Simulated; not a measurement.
# Si2Ag2Tb, r2SCAN: a self-consistent calculation at fixed positions

Program: an electronic-structure code (development build), plane waves with its own PAW datasets. The cell is a known structure type with other elements put in, at an estimated volume. It was generated, and needn't be a real material.

## Input

Lengths are in Å, energies in eV and positions fractional. Keys for the starting density, mixing and convergence are left out.

```yaml
crystal:
  lattice:
    - [0.0, 4.446355, 0.0]
    - [4.446355, 0.0, 0.0]
    - [2.223177, 2.223177, -5.189032]
  atoms:
    - { symbol: Si, position: [0.38, 0.38, 0.24] }
    - { symbol: Si, position: [0.62, 0.62, 0.76] }
    - { symbol: Ag, position: [0.75, 0.25, 0.5] }
    - { symbol: Ag, position: [0.25, 0.75, 0.5] }
    - { symbol: Tb, position: [0.0, 0.0, 0.0] }
kpoints:
  mp_grid: { grid: [5, 5, 4], shift: [0.0, 0.0, 0.5] }
magnetization:
  spin_polarized: false
scf:
  occupations: { method: fermi_dirac }
  lower_state_search: standard
hamiltonian:
  pseudopotentials: { kind: paw }
  xc: r2scan
basis:
  ecutwfc: 500
```

## Result

- Free energy: -26439.0445 eV per cell, -5287.8089 eV per atom (its zero depends on the PAW datasets)
- Energy extrapolated to zero smearing: -26438.9599 eV per cell
- Valence electrons: 65
- k-points at the start of the run: 30
- Spin: not polarised

Electrons near each atom are the smooth valence density's integral over a sphere (radii in Å: Si 1.40, Ag 1.40, Tb 1.40). The spheres may overlap, only waves up to 11 Å⁻¹ are summed, and the values aren't ionic charges.

| Atom | Electrons |
|---|---|
| Si 1 | 3.32 |
| Si 2 | 3.32 |
| Ag 3 | 18.22 |
| Ag 4 | 18.22 |
| Tb 5 | 16.66 |

Long-wave Fourier components of the smooth valence density, as its integral over the cell times exp(-iG·r), in electrons:

| h k l | d, Å | Re | Im |
|---|---|---|---|
| 0 0 1 | 5.189 | -16.9 | 0.00 |
| 0 1 0 | 4.087 | 11.0 | 0.00 |
| 1 0 0 | 4.087 | 11.0 | 0.00 |
| 0 1 1 | 4.087 | 11.0 | 0.00 |
| 1 0 1 | 4.087 | 11.0 | 0.00 |
| 1 1 1 | 3.144 | -11.8 | 0.00 |
| 1 -1 0 | 3.144 | -11.8 | 0.00 |
| 0 1 2 | 2.730 | 11.7 | 0.00 |
| 0 1 -1 | 2.730 | 11.7 | 0.00 |
| 1 0 2 | 2.730 | 11.7 | 0.00 |
| 1 0 -1 | 2.730 | 11.7 | 0.00 |
| 1 1 0 | 2.689 | 33.8 | 0.00 |
| 1 1 2 | 2.689 | 33.8 | 0.00 |
| 1 -1 1 | 2.689 | 33.8 | 0.00 |

This state isn't known to be the ground state.
